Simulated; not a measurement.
# O4Cu2Ag2, r2SCAN: a self-consistent calculation at fixed positions

Program: an electronic-structure code (development build), plane waves with its own PAW datasets. The cell is strained, with displaced atoms. It was generated, and needn't be a real material.

## Input

Lengths are in Å, energies in eV and positions fractional. Keys for the starting density, mixing and convergence are left out.

```yaml
crystal:
  lattice:
    - [5.783198, 0.0179, 0.065859]
    - [0.008563, 2.758631, -0.048198]
    - [-1.797174, -0.104971, 5.780586]
  atoms:
    - { symbol: O, position: [0.307899, 0.501478, 0.349748] }
    - { symbol: O, position: [0.711006, 0.011233, 0.153816] }
    - { symbol: O, position: [0.700617, 0.530421, 0.645573] }
    - { symbol: O, position: [0.324133, 0.979134, 0.854897] }
    - { symbol: Cu, position: [0.483531, 0.020633, 0.499356] }
    - { symbol: Cu, position: [0.493837, 0.511949, 0.995988] }
    - { symbol: Ag, position: [0.007358, 0.970558, 0.019962] }
    - { symbol: Ag, position: [0.003543, 0.508288, 0.502255] }
kpoints:
  mp_grid: { grid: [3, 6, 3], shift: [0.0, 0.5, 0.0] }
magnetization:
  spin_polarized: false
scf:
  occupations: { method: gaussian, width: 0.0447 }
  lower_state_search: "off"
hamiltonian:
  pseudopotentials: { kind: paw }
  xc: r2scan
basis:
  ecutwfc: 500
```

## Result

- Free energy: -30737.5848 eV per cell, -3842.1981 eV per atom (its zero depends on the PAW datasets)
- Energy extrapolated to zero smearing: -30737.5848 eV per cell
- Valence electrons: 100
- k-points at the start of the run: 27
- Spin: not polarised

Electrons near each atom are the smooth valence density's integral over a sphere (radii in Å: O 0.95, Cu 1.40, Ag 1.40). The spheres may overlap, only waves up to 11 Å⁻¹ are summed, and the values aren't ionic charges.

| Atom | Electrons |
|---|---|
| O 1 | 5.71 |
| O 2 | 5.62 |
| O 3 | 5.61 |
| O 4 | 5.73 |
| Cu 5 | 19.75 |
| Cu 6 | 19.86 |
| Ag 7 | 18.06 |
| Ag 8 | 18.04 |

Long-wave Fourier components of the smooth valence density, as the integral over the cell of the density times exp(-iG·r), in electrons:

| h k l | d, Å | Re | Im |
|---|---|---|---|
| 0 0 1 | 5.798 | -0.23 | -1.76 |
| 1 0 0 | 5.542 | -8.68 | -3.03 |
| 1 0 -1 | 4.740 | -0.19 | 3.24 |
| 1 0 1 | 3.533 | -0.37 | -1.88 |
| 1 0 -2 | 2.937 | -17.6 | 2.22 |
| 0 0 2 | 2.899 | 47.4 | -2.47 |
| 2 0 -1 | 2.835 | 0.65 | -1.41 |
| 2 0 0 | 2.771 | 38.4 | 4.02 |
| 0 1 0 | 2.757 | -0.23 | 3.13 |
| 0 1 -1 | 2.524 | 5.44 | 5.68 |
| 1 -1 0 | 2.473 | -0.19 | -3.63 |
| 1 1 0 | 2.465 | -0.15 | 2.05 |
| 0 1 1 | 2.457 | 3.13 | 1.94 |
| 1 1 -1 | 2.409 | 32.6 | 2.23 |

This state isn't known to be the ground state.
